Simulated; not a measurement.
# TmSi2Ru2, PBE: a self-consistent calculation at fixed positions

Program: an electronic-structure code (development build), plane waves with its own PAW datasets. The cell matches entry 1538177 of the Crystallography Open Database, at 0.974 times its volume per atom.

## Input

Lengths are in Å, energies in eV and positions fractional. Keys for the starting density, mixing and convergence are left out.

```yaml
crystal:
  lattice:
    - [-2.0530151, 2.0530151, 4.69269091]
    - [2.0530151, -2.0530151, 4.69269091]
    - [2.0530151, 2.0530151, -4.69269091]
  atoms:
    - { symbol: Tm, position: [0.0, 0.0, 0.0], spin: 2.0 }
    - { symbol: Si, position: [0.375, 0.375, 0.0] }
    - { symbol: Si, position: [0.625, 0.625, 0.0] }
    - { symbol: Ru, position: [0.75, 0.25, 0.5], spin: 2.0 }
    - { symbol: Ru, position: [0.25, 0.75, 0.5], spin: 2.0 }
kpoints:
  mp_grid: { grid: [5, 5, 6], shift: [0.0, 0.0, 0.5] }
magnetization:
  spin_polarized: true
scf:
  occupations: { method: fermi_dirac, width: 0.0327 }
hamiltonian:
  pseudopotentials: { kind: paw }
  xc: pbe
basis:
  ecutwfc: 420
```

## Result

- Free energy: -25944.3988 eV per cell, -5188.8798 eV per atom (its zero depends on the PAW datasets)
- Energy extrapolated to zero smearing: -25944.3818 eV per cell
- Valence electrons: 63
- k-points at the start of the run: 75 (the crystal's symmetry wasn't imposed)
- Spin: collinear
- Total spin moment of the cell: about 1.5 μB

Electrons near each atom are the smooth valence density's integral over a sphere (radii in Å: Tm 1.40, Si 1.40, Ru 1.40). The spheres may overlap, only waves up to 11 Å⁻¹ are summed, and the values aren't ionic charges. The spin moments are the program's own, from other spheres that don't overlap.

| Atom | Electrons | Spin moment, μB |
|---|---|---|
| Tm 1 | 20.84 | 1.48 |
| Si 2 | 4.16 | 0.00 |
| Si 3 | 4.16 | 0.00 |
| Ru 4 | 15.56 | 0.02 |
| Ru 5 | 15.56 | 0.02 |

Long-wave Fourier components of the smooth valence density, as its integral over the cell times exp(-iG·r), in electrons:

| h k l | d, Å | Re | Im |
|---|---|---|---|
| 1 1 -1 | 4.693 | -6.71 | 0.00 |
| 0 1 0 | 3.762 | 15.1 | 0.00 |
| 0 1 -1 | 3.762 | 15.1 | 0.00 |
| 1 0 0 | 3.762 | 15.1 | 0.00 |
| 1 0 -1 | 3.762 | 15.1 | 0.00 |
| 0 0 1 | 2.903 | -1.37 | 0.00 |
| 1 -1 0 | 2.903 | -1.36 | 0.00 |
| 1 2 -2 | 2.489 | 14.7 | 0.00 |
| 1 2 -1 | 2.489 | 14.7 | 0.00 |
| 2 1 -2 | 2.489 | 14.7 | 0.00 |
| 2 1 -1 | 2.489 | 14.7 | 0.00 |
| 0 2 -1 | 2.469 | 29.5 | 0.00 |
| 1 1 0 | 2.469 | 29.5 | 0.00 |
| 1 1 -2 | 2.469 | 29.5 | 0.00 |

This state isn't known to be the ground state. An open f shell has many self-consistent states, and a run often ends in a higher one.
